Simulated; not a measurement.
# Ba2Si2, PBE: a self-consistent calculation at fixed positions

Program: an electronic-structure code (development build), plane waves with its own PAW datasets. The cell is disordered. It was generated, and needn't be a real material.

## Input

Lengths are in Å, energies in eV and positions fractional. Keys for the starting density, mixing and convergence are left out.

```yaml
crystal:
  lattice:
    - [5.28987, -0.259227, -0.688182]
    - [-0.264772, 4.503262, -0.52187]
    - [-0.115577, -0.109283, 5.364375]
  atoms:
    - { symbol: Ba, position: [0.465811, 0.885512, 0.674448] }
    - { symbol: Ba, position: [0.924454, 0.146671, 0.278233] }
    - { symbol: Si, position: [0.041985, 0.601026, 0.924629] }
    - { symbol: Si, position: [0.507977, 0.555032, 0.142378] }
kpoints:
  mp_grid: { grid: [4, 4, 4], shift: [0.0, 0.5, 0.5] }
magnetization:
  spin_polarized: false
scf:
  occupations: { method: gaussian, width: 0.1071 }
  lower_state_search: "off"
hamiltonian:
  pseudopotentials: { kind: paw }
  xc: pbe
basis:
  ecutwfc: 420
```

## Result

- Free energy: -13170.6530 eV per cell, -3292.6633 eV per atom (its zero depends on the PAW datasets)
- Energy extrapolated to zero smearing: -13170.6460 eV per cell
- Valence electrons: 28
- k-points at the start of the run: 32
- Spin: not polarised

Electrons near each atom are the smooth valence density's integral over a sphere (radii in Å: Ba 1.40, Si 1.40). The spheres may overlap, only waves up to 11 Å⁻¹ are summed, and the values aren't ionic charges.

| Atom | Electrons |
|---|---|
| Ba 1 | 7.44 |
| Ba 2 | 7.45 |
| Si 3 | 3.07 |
| Si 4 | 3.11 |

Long-wave Fourier components of the smooth valence density, as its integral over the cell times exp(-iG·r), in electrons:

| h k l | d, Å | Re | Im |
|---|---|---|---|
| 1 0 0 | 5.247 | -0.66 | 1.08 |
| 0 0 1 | 5.247 | -0.01 | -1.57 |
| 0 1 0 | 4.471 | 3.85 | 1.40 |
| 1 0 -1 | 4.056 | -1.73 | 6.24 |
| 0 1 -1 | 3.687 | 2.15 | -0.48 |
| 1 -1 0 | 3.611 | -3.17 | 6.56 |
| 1 0 1 | 3.440 | 4.62 | -5.80 |
| 1 1 0 | 3.228 | 1.56 | -4.28 |
| 0 1 1 | 3.177 | -8.38 | 1.05 |
| 1 1 -1 | 3.047 | 0.15 | 8.04 |
| 1 -1 1 | 2.986 | 3.24 | -5.95 |
| 1 -1 -1 | 2.963 | -1.19 | 2.82 |
| 2 0 0 | 2.623 | 5.17 | 2.76 |
| 0 0 2 | 2.623 | -3.83 | -1.23 |

This state isn't known to be the ground state.
